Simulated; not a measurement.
# Sr3In2Cl2O5, r2SCAN: a self-consistent calculation at fixed positions

Program: an electronic-structure code (development build), plane waves with its own PAW datasets. The cell is a known structure type with other elements put in, at an estimated volume. It was generated, and needn't be a real material.

## Input

Lengths are in Å, energies in eV and positions fractional. Keys for the starting density, mixing and convergence are left out.

```yaml
crystal:
  lattice:
    - [0.0, 4.127124, 0.0]
    - [4.127124, 0.0, 0.0]
    - [2.063562, 2.063562, -12.540264]
  atoms:
    - { symbol: Sr, position: [0.5, 0.5, 0.0] }
    - { symbol: Sr, position: [0.3448, 0.3448, 0.3104] }
    - { symbol: Sr, position: [0.6552, 0.6552, 0.6896] }
    - { symbol: In, position: [0.0794, 0.0794, 0.8412] }
    - { symbol: In, position: [0.9206, 0.9206, 0.1588] }
    - { symbol: Cl, position: [0.2048, 0.2048, 0.5904] }
    - { symbol: Cl, position: [0.7952, 0.7952, 0.4096] }
    - { symbol: O, position: [0.5896, 0.0896, 0.8208] }
    - { symbol: O, position: [0.0896, 0.5896, 0.8208] }
    - { symbol: O, position: [0.4104, 0.9104, 0.1792] }
    - { symbol: O, position: [0.9104, 0.4104, 0.1792] }
    - { symbol: O, position: [0.0, 0.0, 0.0] }
kpoints:
  mp_grid: { grid: [5, 5, 2], shift: [0.5, 0.5, 0.0] }
magnetization:
  spin_polarized: false
scf:
  occupations: { method: fermi_dirac }
  lower_state_search: "off"
hamiltonian:
  pseudopotentials: { kind: paw }
  xc: r2scan
basis:
  ecutwfc: 500
```

## Result

- Free energy: -26915.4624 eV per cell, -2242.9552 eV per atom (its zero depends on the PAW datasets)
- Energy extrapolated to zero smearing: -26915.4624 eV per cell
- Valence electrons: 100
- k-points at the start of the run: 18
- Spin: not polarised

Electrons near each atom are the smooth valence density's integral over a sphere (radii in Å: Sr 1.40, In 1.40, Cl 1.28, O 0.95). The spheres may overlap, only waves up to 11 Å⁻¹ are summed, and the values aren't ionic charges.

| Atom | Electrons |
|---|---|
| Sr 1 | 7.92 |
| Sr 2 | 8.00 |
| Sr 3 | 8.00 |
| In 4 | 11.96 |
| In 5 | 11.96 |
| Cl 6 | 6.24 |
| Cl 7 | 6.24 |
| O 8 | 5.73 |
| O 9 | 5.73 |
| O 10 | 5.73 |
| O 11 | 5.73 |
| O 12 | 5.78 |

Long-wave Fourier components of the smooth valence density, as its integral over the cell times exp(-iG·r), in electrons:

| h k l | d, Å | Re | Im |
|---|---|---|---|
| 0 0 1 | 12.540 | 20.8 | 0.00 |
| 0 0 2 | 6.270 | -16.4 | 0.00 |
| 0 0 3 | 4.180 | -15.1 | 0.00 |
| 0 1 0 | 4.072 | 11.2 | 0.00 |
| 0 1 1 | 4.072 | 11.2 | 0.00 |
| 1 0 0 | 4.072 | 11.2 | 0.00 |
| 1 0 1 | 4.072 | 11.2 | 0.00 |
| 0 1 2 | 3.701 | 5.11 | 0.00 |
| 0 1 -1 | 3.701 | 5.11 | 0.00 |
| 1 0 2 | 3.701 | 5.11 | 0.00 |
| 1 0 -1 | 3.701 | 5.11 | 0.00 |
| 0 1 3 | 3.187 | -6.65 | 0.00 |
| 0 1 -2 | 3.187 | -6.65 | 0.00 |
| 1 0 3 | 3.187 | -6.65 | 0.00 |

This state isn't known to be the ground state.
